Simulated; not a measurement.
# B6Cr2Th, PBEsol: a self-consistent calculation at fixed positions

Program: an electronic-structure code (development build), plane waves with its own PAW datasets. The cell matches entry 1511595 of the Crystallography Open Database, at 0.998 times its volume per atom.

## Input

Lengths are in Å, energies in eV and positions fractional. Keys for the starting density, mixing and convergence are left out.

```yaml
crystal:
  lattice:
    - [-1.578126, 3.293676, 4.179686]
    - [3.156252, 0.0, 0.0]
    - [1.578126, 3.293676, -4.179686]
  atoms:
    - { symbol: B, position: [0.5396, 0.3031, 0.9334] }
    - { symbol: B, position: [0.0666, 0.3031, 0.4604] }
    - { symbol: B, position: [0.4604, 0.6969, 0.0666] }
    - { symbol: B, position: [0.9334, 0.6969, 0.5396] }
    - { symbol: Cr, position: [0.3459, 0.8459, 0.6541] }
    - { symbol: Cr, position: [0.6541, 0.1541, 0.3459] }
    - { symbol: Th, position: [0.0, 0.0, 0.0] }
    - { symbol: B, position: [0.6423, 0.5, 0.6423] }
    - { symbol: B, position: [0.3577, 0.5, 0.3577] }
kpoints:
  mp_grid: { grid: [4, 6, 4], shift: [0.5, 0.0, 0.5] }
magnetization:
  spin_polarized: false
scf:
  occupations: { method: cold, width: 0.0137 }
  lower_state_search: "off"
hamiltonian:
  pseudopotentials: { kind: paw }
  xc: pbesol
basis:
  ecutwfc: 420
```

## Result

- Free energy: -20676.1934 eV per cell, -2297.3548 eV per atom (its zero depends on the PAW datasets)
- Energy extrapolated to zero smearing: -20676.1933 eV per cell
- Valence electrons: 58
- k-points at the start of the run: 32
- Spin: not polarised

Electrons near each atom are the smooth valence density's integral over a sphere (radii in Å: B 1.15, Cr 1.40, Th 1.40). The spheres may overlap, only waves up to 11 Å⁻¹ are summed, and the values aren't ionic charges.

| Atom | Electrons |
|---|---|
| B 1 | 3.30 |
| B 2 | 3.30 |
| B 3 | 3.30 |
| B 4 | 3.30 |
| Cr 5 | 14.25 |
| Cr 6 | 14.25 |
| Th 7 | 8.75 |
| B 8 | 3.35 |
| B 9 | 3.35 |

Long-wave Fourier components of the smooth valence density, as its integral over the cell times exp(-iG·r), in electrons:

| h k l | d, Å | Re | Im |
|---|---|---|---|
| 0 0 1 | 5.174 | -8.81 | 0.00 |
| 1 0 0 | 5.174 | -8.81 | 0.00 |
| 1 0 -1 | 4.180 | -3.82 | 0.00 |
| 1 0 1 | 3.294 | 17.6 | 0.00 |
| 0 1 0 | 2.953 | 9.66 | 0.00 |
| 1 -1 -1 | 2.953 | 9.66 | 0.00 |
| 0 1 1 | 2.846 | -12.8 | 0.00 |
| 1 -1 0 | 2.846 | -12.8 | 0.00 |
| 0 0 2 | 2.587 | -0.53 | 0.00 |
| 2 0 0 | 2.587 | -0.53 | 0.00 |
| 1 0 -2 | 2.566 | 17.7 | 0.00 |
| 2 0 -1 | 2.566 | 17.7 | 0.00 |
| 0 1 -1 | 2.353 | 8.41 | 0.00 |
| 1 1 0 | 2.353 | 8.41 | 0.00 |

This state isn't known to be the ground state.
